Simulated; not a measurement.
# LaNi11, a composed functional: a self-consistent calculation at fixed positions

Program: an electronic-structure code (development build), plane waves with its own PAW datasets. The cell is a known structure type with other elements put in, then strained and with its atoms displaced. It was generated, and needn't be a real material.

## Input

Lengths are in Å, energies in eV and positions fractional. Keys for the starting density, mixing and convergence are left out.

```yaml
crystal:
  lattice:
    - [5.128608, -0.06096, -0.119821]
    - [-2.617097, 4.121352, 0.102556]
    - [-0.158459, -2.647658, 8.058962]
  atoms:
    - { symbol: La, position: [0.999743, 0.980951, 0.997847] }
    - { symbol: Ni, position: [0.51572, 0.016149, 0.510472] }
    - { symbol: Ni, position: [0.662047, 0.324597, 0.994535] }
    - { symbol: Ni, position: [0.325779, 0.659342, 0.997099] }
    - { symbol: Ni, position: [0.587784, 0.683127, 0.26205] }
    - { symbol: Ni, position: [0.575516, 0.168122, 0.256711] }
    - { symbol: Ni, position: [0.075729, 0.668631, 0.253982] }
    - { symbol: Ni, position: [0.423589, 0.315268, 0.741865] }
    - { symbol: Ni, position: [0.909612, 0.346878, 0.748598] }
    - { symbol: Ni, position: [0.422536, 0.846625, 0.743085] }
    - { symbol: Ni, position: [0.142006, 0.282678, 0.428695] }
    - { symbol: Ni, position: [0.86747, 0.713467, 0.564953] }
kpoints:
  mp_grid: { grid: [4, 5, 3], shift: [0.0, 0.0, 0.0] }
magnetization:
  spin_polarized: false
scf:
  occupations: { method: fermi_dirac }
  lower_state_search: "off"
hamiltonian:
  pseudopotentials: { kind: paw }
  xc:
    exchange: { pbe: { weight: 1.0, kappa: 1.25, mu: 0.1867 } }
    correlation: lda
basis:
  ecutwfc: 420
```

## Result

- Free energy: -70742.1492 eV per cell, -5895.1791 eV per atom (its zero depends on the PAW datasets)
- Energy extrapolated to zero smearing: -70741.7412 eV per cell
- Valence electrons: 209
- k-points at the start of the run: 31
- Spin: not polarised

Electrons near each atom are the smooth valence density's integral over a sphere (radii in Å: La 1.40, Ni 1.38). The spheres may overlap, only waves up to 11 Å⁻¹ are summed, and the values aren't ionic charges.

| Atom | Electrons |
|---|---|
| La 1 | 8.41 |
| Ni 2 | 17.66 |
| Ni 3 | 17.85 |
| Ni 4 | 17.77 |
| Ni 5 | 17.65 |
| Ni 6 | 17.73 |
| Ni 7 | 17.66 |
| Ni 8 | 17.72 |
| Ni 9 | 17.77 |
| Ni 10 | 17.83 |
| Ni 11 | 17.12 |
| Ni 12 | 17.16 |

Long-wave Fourier components of the smooth valence density, as its integral over the cell times exp(-iG·r), in electrons:

| h k l | d, Å | Re | Im |
|---|---|---|---|
| 0 0 1 | 8.079 | -8.93 | 1.57 |
| 1 -1 0 | 4.358 | -35.7 | -6.48 |
| 1 0 0 | 4.208 | -31.7 | 2.39 |
| 1 0 -1 | 4.086 | -13.5 | 0.71 |
| 1 -1 1 | 4.062 | -12.2 | -4.55 |
| 0 0 2 | 4.040 | -19.5 | 1.77 |
| 0 1 -1 | 4.020 | -33.9 | 0.07 |
| 0 1 0 | 3.898 | -12.9 | -1.69 |
| 1 -1 -1 | 3.643 | -10.1 | 5.35 |
| 1 0 1 | 3.457 | -5.99 | -4.22 |
| 0 1 -2 | 3.360 | -7.20 | 2.36 |
| 1 0 -2 | 3.262 | 0.14 | -1.83 |
| 1 -1 2 | 3.175 | -3.29 | 5.78 |
| 0 1 1 | 3.156 | -3.05 | 1.25 |

This state isn't known to be the ground state.
